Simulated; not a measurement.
# Si4Bi4La2, a composed functional: a self-consistent calculation at fixed positions

Program: an electronic-structure code (development build), plane waves with its own PAW datasets. The cell is a slab in vacuum. It was generated, and needn't be a real material.

## Input

Lengths are in Å, energies in eV and positions fractional. Keys for the starting density, mixing and convergence are left out.

```yaml
crystal:
  lattice:
    - [12.119716, 0.0, 0.0]
    - [0.91028, 4.299074, 0.0]
    - [0.0, 0.0, 21.12900049]
  atoms:
    - { symbol: Si, position: [0.306559, 0.591554, 0.43974604] }
    - { symbol: Si, position: [0.776146, 0.356682, 0.50293545] }
    - { symbol: Bi, position: [0.643542, 0.909442, 0.51266435] }
    - { symbol: Bi, position: [0.438218, 0.022076, 0.42050303] }
    - { symbol: Bi, position: [0.582553, 0.4716, 0.40229068] }
    - { symbol: Bi, position: [0.498116, 0.487718, 0.53200411] }
    - { symbol: La, position: [0.252865, 0.09929, 0.55909943] }
    - { symbol: La, position: [0.940272, 0.762714, 0.59770932] }
    - { symbol: Si, position: [0.107903, 0.680896, 0.46080991] }
    - { symbol: Si, position: [0.975915, 0.245125, 0.47369014] }
kpoints:
  mp_grid: { grid: [2, 4, 1], shift: [0.5, 0.5, 0.0] }
magnetization:
  spin_polarized: false
scf:
  occupations: { method: methfessel_paxton, width: 0.0216 }
  lower_state_search: "off"
hamiltonian:
  pseudopotentials: { kind: paw }
  xc: { exchange: { slater: 0.14, pbe: 0.86 }, correlation: lyp }
efield:
  axis: 3
  dipole_correction: true
basis:
  ecutwfc: 420
```

## Result

- Free energy: -64231.5357 eV per cell, -6423.1536 eV per atom (its zero depends on the PAW datasets)
- Energy extrapolated to zero smearing: -64231.5357 eV per cell
- Valence electrons: 98
- k-points at the start of the run: 4
- Spin: not polarised

Electrons near each atom are the smooth valence density's integral over a sphere (radii in Å: Si 1.40, Bi 1.40, La 1.40). The spheres may overlap, only waves up to 11 Å⁻¹ are summed, and the values aren't ionic charges.

| Atom | Electrons |
|---|---|
| Si 1 | 3.25 |
| Si 2 | 3.21 |
| Bi 3 | 13.07 |
| Bi 4 | 13.08 |
| Bi 5 | 13.00 |
| Bi 6 | 13.05 |
| La 7 | 8.11 |
| La 8 | 8.09 |
| Si 9 | 3.06 |
| Si 10 | 3.03 |

Long-wave Fourier components of the smooth valence density, as its integral over the cell times exp(-iG·r), in electrons:

| h k l | d, Å | Re | Im |
|---|---|---|---|
| 0 0 1 | 21.129 | -88.2 | -4.45 |
| 1 0 0 | 11.857 | -33.5 | 4.63 |
| 0 0 2 | 10.565 | 62.9 | 6.65 |
| 1 0 1 | 10.340 | 31.2 | 9.73 |
| 1 0 -1 | 10.340 | 30.4 | -18.4 |
| 1 0 2 | 7.888 | -23.7 | -17.4 |
| 1 0 -2 | 7.888 | -23.1 | 25.0 |
| 0 0 3 | 7.043 | -32.4 | -5.09 |
| 1 0 3 | 6.055 | 13.3 | 14.5 |
| 1 0 -3 | 6.055 | 13.9 | -22.1 |
| 2 0 0 | 5.928 | 21.0 | -7.30 |
| 2 0 1 | 5.708 | -21.8 | 2.43 |
| 2 0 -1 | 5.708 | -14.0 | 12.2 |
| 0 0 4 | 5.282 | 6.79 | -0.19 |

This state isn't known to be the ground state.
